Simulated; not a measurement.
# F2Br6, a composed functional: a self-consistent calculation at fixed positions

Program: an electronic-structure code (development build), plane waves with its own PAW datasets. The cell is a known structure type with other elements put in, at an estimated volume, with no exact symmetry. It was generated, and needn't be a real material.

## Input

Lengths are in Å, energies in eV and positions fractional. Keys for the starting density, mixing and convergence are left out.

```yaml
crystal:
  lattice:
    - [3.81070517, 6.49810668, -0.09415915]
    - [-3.76878967, 6.47390682, -0.18788784]
    - [0.05187771, -0.09013072, 4.16068918]
  atoms:
    - { symbol: F, position: [0.320472, 0.32734, 0.219448] }
    - { symbol: F, position: [0.666778, 0.662188, 0.722511] }
    - { symbol: Br, position: [0.3661, 0.891646, 0.256316] }
    - { symbol: Br, position: [0.076708, 0.289811, 0.710293] }
    - { symbol: Br, position: [0.729943, 0.354459, 0.26376] }
    - { symbol: Br, position: [0.622331, 0.119531, 0.760323] }
    - { symbol: Br, position: [0.912643, 0.677245, 0.260186] }
    - { symbol: Br, position: [0.275791, 0.613313, 0.757124] }
kpoints:
  mp_grid: { grid: [2, 2, 3], shift: [0, 0, 0] }
magnetization:
  spin_polarized: false
scf:
  occupations: { method: fermi_dirac }
hamiltonian:
  pseudopotentials: { kind: paw }
  xc:
    exchange: pbe
    correlation: pbe
    exx: { coeff: 0.252, omega: 0.209 }
basis:
  ecutwfc: 420
```

## Result

The hybrid ran on the mesh above. Its free energy and density were then corrected to a 3×3×4 mesh, by adding the change that a PBE run showed between the two meshes.

- Free energy: -18313.2252 eV per cell, -2289.1531 eV per atom (its zero depends on the PAW datasets)
- Valence electrons: 56
- k-points at the start of the run: 8
- Spin: not polarised

Electrons near each atom are the smooth valence density's integral over a sphere (radii in Å: F 0.96, Br 1.40). The spheres may overlap, only waves up to 11 Å⁻¹ are summed, and the values aren't ionic charges.

| Atom | Electrons |
|---|---|
| F 1 | 6.56 |
| F 2 | 6.56 |
| Br 3 | 5.64 |
| Br 4 | 5.65 |
| Br 5 | 5.64 |
| Br 6 | 5.67 |
| Br 7 | 5.63 |
| Br 8 | 5.63 |

Long-wave Fourier components of the smooth valence density, as its integral over the cell times exp(-iG·r), in electrons:

| h k l | d, Å | Re | Im |
|---|---|---|---|
| 1 0 0 | 6.563 | -5.87 | -0.20 |
| 0 1 0 | 6.521 | -9.75 | -1.70 |
| 1 1 0 | 6.481 | -7.15 | -0.93 |
| 0 0 1 | 4.157 | -1.24 | -0.08 |
| 1 -1 0 | 3.789 | 1.13 | 0.06 |
| 2 1 0 | 3.765 | 2.85 | 0.09 |
| 1 2 0 | 3.742 | 7.00 | -0.87 |
| 0 1 -1 | 3.576 | 4.58 | -0.80 |
| 1 1 -1 | 3.570 | -2.70 | 1.82 |
| 1 0 -1 | 3.512 | 4.18 | -1.04 |
| 1 0 1 | 3.511 | -6.07 | -2.48 |
| 0 1 1 | 3.438 | -3.78 | -1.48 |
| 1 1 1 | 3.432 | 3.58 | 3.87 |
| 2 0 0 | 3.281 | -9.49 | -0.11 |

This state isn't known to be the ground state.
